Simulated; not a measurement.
# KTbSe2, PBE: a self-consistent calculation at fixed positions

Program: an electronic-structure code (development build), plane waves with its own PAW datasets. The cell is a known structure type with other elements put in, then strained and with its atoms displaced. It was generated, and needn't be a real material.

## Input

Lengths are in Å, energies in eV and positions fractional. Keys for the starting density, mixing and convergence are left out.

```yaml
crystal:
  lattice:
    - [2.166714, 3.585466, 0.076998]
    - [-2.166684, 3.585448, 0.015517]
    - [0.108934, -2.295655, 7.470163]
  atoms:
    - { symbol: K, position: [0.033095, 0.949829, 0.006232] }
    - { symbol: Tb, position: [0.554091, 0.437117, 0.516427] }
    - { symbol: Se, position: [0.199889, 0.257732, 0.731235] }
    - { symbol: Se, position: [0.721343, 0.704452, 0.27963] }
kpoints:
  mp_grid: { grid: [5, 5, 3], shift: [0.0, 0.5, 0.5] }
magnetization:
  spin_polarized: false
scf:
  occupations: { method: fermi_dirac }
  lower_state_search: "off"
hamiltonian:
  pseudopotentials: { kind: paw }
  xc: pbe
basis:
  ecutwfc: 420
```

## Result

- Free energy: -22420.7706 eV per cell, -5605.1926 eV per atom (its zero depends on the PAW datasets)
- Energy extrapolated to zero smearing: -22420.3479 eV per cell
- Valence electrons: 60
- k-points at the start of the run: 38
- Spin: not polarised

Electrons near each atom are the smooth valence density's integral over a sphere (radii in Å: K 1.40, Tb 1.40, Se 1.40). The spheres may overlap, only waves up to 11 Å⁻¹ are summed, and the values aren't ionic charges.

| Atom | Electrons |
|---|---|
| K 1 | 7.90 |
| Tb 2 | 16.80 |
| Se 3 | 15.10 |
| Se 4 | 15.05 |

Long-wave Fourier components of the smooth valence density, as the integral over the cell of the density times exp(-iG·r), in electrons:

| h k l | d, Å | Re | Im |
|---|---|---|---|
| 0 0 1 | 7.497 | -13.6 | 1.59 |
| 0 0 2 | 3.748 | -4.57 | -1.60 |
| 1 0 0 | 3.680 | -5.07 | 3.62 |
| 0 1 0 | 3.652 | -10.6 | -3.77 |
| 0 1 -1 | 3.534 | -5.84 | 4.73 |
| 1 1 -1 | 3.526 | -1.49 | 1.18 |
| 1 0 -1 | 3.482 | -4.78 | -10.6 |
| 1 1 0 | 3.441 | -3.72 | -7.19 |
| 1 0 1 | 3.150 | 37.5 | -1.76 |
| 0 1 1 | 3.080 | 38.5 | 6.69 |
| 1 1 -2 | 2.988 | 34.3 | 12.4 |
| 0 1 -2 | 2.878 | 4.74 | -2.71 |
| 1 1 1 | 2.839 | -5.27 | 1.25 |
| 1 0 -2 | 2.809 | -1.56 | 2.44 |

This state isn't known to be the ground state. Spin polarisation was switched off, and a magnetic state may lie much lower.
